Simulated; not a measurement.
# Pb2Tl4Zr2S8, r2SCAN: a self-consistent calculation at fixed positions

Program: an electronic-structure code (development build), plane waves with its own PAW datasets. The cell is a slab in vacuum. It was generated, and needn't be a real material.

## Input

Lengths are in Å, energies in eV and positions fractional. Keys for the starting density, mixing and convergence are left out.

```yaml
crystal:
  lattice:
    - [8.6837, 0.0, 0.0]
    - [-1.713026, -10.492242, 0.0]
    - [0.0, 0.0, 15.776155]
  atoms:
    - { symbol: Pb, position: [0.206541, 0.91731, 0.191087] }
    - { symbol: Pb, position: [0.136006, 0.572741, 0.118832] }
    - { symbol: Tl, position: [0.720855, 0.948721, 0.201613] }
    - { symbol: Tl, position: [0.556671, 0.194731, 0.051135] }
    - { symbol: Tl, position: [0.618719, 0.562164, 0.113285] }
    - { symbol: Tl, position: [0.802015, 0.29448, 0.260268] }
    - { symbol: Zr, position: [0.050141, 0.201597, 0.051682] }
    - { symbol: Zr, position: [0.276764, 0.294804, 0.265998] }
    - { symbol: S, position: [0.298972, 0.360751, 0.100016] }
    - { symbol: S, position: [0.822677, 0.030472, 0.014307] }
    - { symbol: S, position: [0.058178, 0.148234, 0.208821] }
    - { symbol: S, position: [0.215827, 0.018843, 0.023126] }
    - { symbol: S, position: [0.41324, 0.740938, 0.192977] }
    - { symbol: S, position: [0.874335, 0.361811, 0.081517] }
    - { symbol: S, position: [0.920156, 0.760859, 0.133863] }
    - { symbol: S, position: [0.442345, 0.127725, 0.227085] }
kpoints:
  mp_grid: { grid: [2, 2, 1], shift: [0.5, 0.0, 0.0] }
magnetization:
  spin_polarized: false
scf:
  occupations: { method: fermi_dirac }
  lower_state_search: "off"
hamiltonian:
  pseudopotentials: { kind: paw }
  xc: r2scan
basis:
  ecutwfc: 500
```

## Result

- Free energy: -85318.3389 eV per cell, -5332.3962 eV per atom (its zero depends on the PAW datasets)
- Energy extrapolated to zero smearing: -85318.2337 eV per cell
- Valence electrons: 152
- k-points at the start of the run: 2
- Spin: not polarised

Electrons near each atom are the smooth valence density's integral over a sphere (radii in Å: Pb 1.40, Tl 1.40, Zr 1.40, S 1.32). The spheres may overlap, only waves up to 11 Å⁻¹ are summed, and the values aren't ionic charges.

| Atom | Electrons |
|---|---|
| Pb 1 | 11.86 |
| Pb 2 | 11.81 |
| Tl 3 | 11.13 |
| Tl 4 | 11.15 |
| Tl 5 | 11.13 |
| Tl 6 | 11.15 |
| Zr 7 | 9.88 |
| Zr 8 | 9.91 |
| S 9 | 5.30 |
| S 10 | 5.16 |
| S 11 | 5.40 |
| S 12 | 5.17 |
| S 13 | 5.15 |
| S 14 | 5.31 |
| S 15 | 5.12 |
| S 16 | 5.23 |

Long-wave Fourier components of the smooth valence density, as its integral over the cell times exp(-iG·r), in electrons:

| h k l | d, Å | Re | Im |
|---|---|---|---|
| 0 0 1 | 15.776 | 79.3 | -103 |
| 0 1 0 | 10.492 | 12.7 | -30.8 |
| 0 1 1 | 8.736 | -11.0 | -19.1 |
| 0 1 -1 | 8.736 | 20.2 | -5.81 |
| 1 0 0 | 8.570 | 7.92 | -6.26 |
| 0 0 2 | 7.888 | -19.8 | -74.5 |
| 1 0 1 | 7.531 | 0.44 | -5.09 |
| 1 0 -1 | 7.531 | 13.1 | 1.14 |
| 1 -1 0 | 7.233 | 0.57 | 1.97 |
| 1 -1 1 | 6.575 | 3.92 | 0.79 |
| 1 -1 -1 | 6.575 | 0.06 | -1.41 |
| 0 1 2 | 6.305 | -1.85 | -0.28 |
| 0 1 -2 | 6.305 | -10.3 | -8.38 |
| 1 1 0 | 6.168 | 3.82 | -2.24 |

This state isn't known to be the ground state.
